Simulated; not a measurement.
# Se4Tl2Fe2, PBE: a self-consistent calculation at fixed positions

Program: an electronic-structure code (development build), plane waves with its own PAW datasets. The cell is a crystal's, with a point defect. It was generated, and needn't be a real material.

## Input

Lengths are in Å, energies in eV and positions fractional. Keys for the starting density, mixing and convergence are left out.

```yaml
crystal:
  lattice:
    - [-0.001619, 5.533932, 0.020734]
    - [6.074339, -2.768732, 0.053633]
    - [3.338017, -0.024664, -6.171959]
  atoms:
    - { symbol: Se, position: [0.554825, 0.103045, 0.678742] }
    - { symbol: Se, position: [0.453972, 0.942731, 0.30165] }
    - { symbol: Se, position: [0.200233, 0.336953, 0.386513] }
    - { symbol: Tl, position: [0.79161, 0.596439, 0.626367] }
    - { symbol: Fe, position: [0.24133, 0.989776, 0.989181] }
    - { symbol: Fe, position: [0.700194, 0.940863, 0.00209] }
    - { symbol: Se, position: [0.24269, 0.39186, 0.86449] }
    - { symbol: Tl, position: [0.77452, 0.58371, 0.116978] }
kpoints:
  mp_grid: { grid: [4, 4, 3], shift: [0.5, 0.5, 0.0] }
magnetization:
  spin_polarized: false
scf:
  occupations: { method: cold, width: 0.1175 }
  lower_state_search: "off"
hamiltonian:
  pseudopotentials: { kind: paw }
  xc: pbe
total_charge: 1
basis:
  ecutwfc: 420
```

## Result

- Free energy: -53729.6282 eV per cell, -6716.2035 eV per atom (its zero depends on the PAW datasets)
- Energy extrapolated to zero smearing: -53729.6296 eV per cell
- Valence electrons: 121
- k-points at the start of the run: 24
- Spin: not polarised

Electrons near each atom are the smooth valence density's integral over a sphere (radii in Å: Se 1.40, Tl 1.40, Fe 1.40). The spheres may overlap, only waves up to 11 Å⁻¹ are summed, and the values aren't ionic charges.

| Atom | Electrons |
|---|---|
| Se 1 | 14.86 |
| Se 2 | 14.72 |
| Se 3 | 14.50 |
| Tl 4 | 11.13 |
| Fe 5 | 15.47 |
| Fe 6 | 15.47 |
| Se 7 | 14.68 |
| Tl 8 | 11.26 |

Long-wave Fourier components of the smooth valence density, as its integral over the cell times exp(-iG·r), in electrons:

| h k l | d, Å | Re | Im |
|---|---|---|---|
| 0 0 1 | 6.207 | 17.3 | 1.98 |
| 0 1 1 | 5.536 | 26.5 | 6.07 |
| 0 1 0 | 5.373 | 16.0 | -7.06 |
| 1 0 0 | 4.926 | -20.4 | -7.11 |
| 1 -1 0 | 4.914 | -1.91 | -0.40 |
| 1 -1 -1 | 4.346 | 4.62 | -0.69 |
| 1 0 1 | 4.318 | -2.44 | -0.56 |
| 1 0 -1 | 3.520 | 6.87 | 0.53 |
| 1 -1 1 | 3.496 | 12.4 | 1.69 |
| 0 1 2 | 3.481 | 26.3 | 5.15 |
| 0 1 -1 | 3.360 | 5.41 | 13.5 |
| 1 -2 -1 | 3.254 | -5.80 | -3.81 |
| 1 1 1 | 3.249 | -16.0 | 1.98 |
| 0 0 2 | 3.103 | 8.04 | 6.90 |

This state isn't known to be the ground state.
